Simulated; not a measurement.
# SrAg, a composed functional: a self-consistent calculation at fixed positions

Program: an electronic-structure code (development build), plane waves with its own PAW datasets. The cell is a known structure type with other elements put in, at an estimated volume, with no exact symmetry. It was generated, and needn't be a real material.

## Input

Lengths are in Å, energies in eV and positions fractional. Keys for the starting density, mixing and convergence are left out.

```yaml
crystal:
  lattice:
    - [3.76563179, -0.02283922, -0.02272115]
    - [-0.02283922, 3.89620275, 0.06681327]
    - [-0.02272115, 0.06681327, 3.78931463]
  atoms:
    - { symbol: Sr, position: [0.993389, 0.996329, 0.017503] }
    - { symbol: Ag, position: [0.519405, 0.505336, 0.520563] }
kpoints:
  mp_grid: { grid: [5, 5, 5], shift: [0.0, 0.0, 0.5] }
magnetization:
  spin_polarized: false
scf:
  occupations: { method: gaussian, width: 0.0449 }
  lower_state_search: "off"
hamiltonian:
  pseudopotentials: { kind: paw }
  xc: { exchange: rpbe, correlation: lda }
basis:
  ecutwfc: 420
```

## Result

- Free energy: -11246.4471 eV per cell, -5623.2236 eV per atom (its zero depends on the PAW datasets)
- Energy extrapolated to zero smearing: -11246.4455 eV per cell
- Valence electrons: 29
- k-points at the start of the run: 63
- Spin: not polarised

Electrons near each atom are the smooth valence density's integral over a sphere (radii in Å: Sr 1.40, Ag 1.40). The spheres may overlap, only waves up to 11 Å⁻¹ are summed, and the values aren't ionic charges.

| Atom | Electrons |
|---|---|
| Sr 1 | 8.09 |
| Ag 2 | 18.11 |

Long-wave Fourier components of the smooth valence density, as its integral over the cell times exp(-iG·r), in electrons:

| h k l | d, Å | Re | Im |
|---|---|---|---|
| 0 1 0 | 3.894 | -8.81 | 0.64 |
| 0 0 1 | 3.787 | -8.72 | 1.25 |
| 1 0 0 | 3.765 | -8.69 | 2.02 |
| 0 1 1 | 2.763 | 15.8 | -2.28 |
| 1 -1 0 | 2.723 | 15.8 | -0.96 |
| 1 1 0 | 2.691 | 15.5 | -1.54 |
| 1 0 -1 | 2.686 | 15.6 | 0.69 |
| 0 1 -1 | 2.669 | 15.4 | 1.63 |
| 1 0 1 | 2.655 | 15.1 | -3.12 |
| 1 -1 -1 | 2.246 | -6.56 | 0.00 |
| 1 1 1 | 2.210 | -6.08 | 2.52 |
| 1 1 -1 | 2.178 | -6.43 | 0.74 |
| 1 -1 1 | 2.177 | -6.18 | 1.74 |
| 0 2 0 | 1.947 | 10.2 | -0.44 |

This state isn't known to be the ground state.
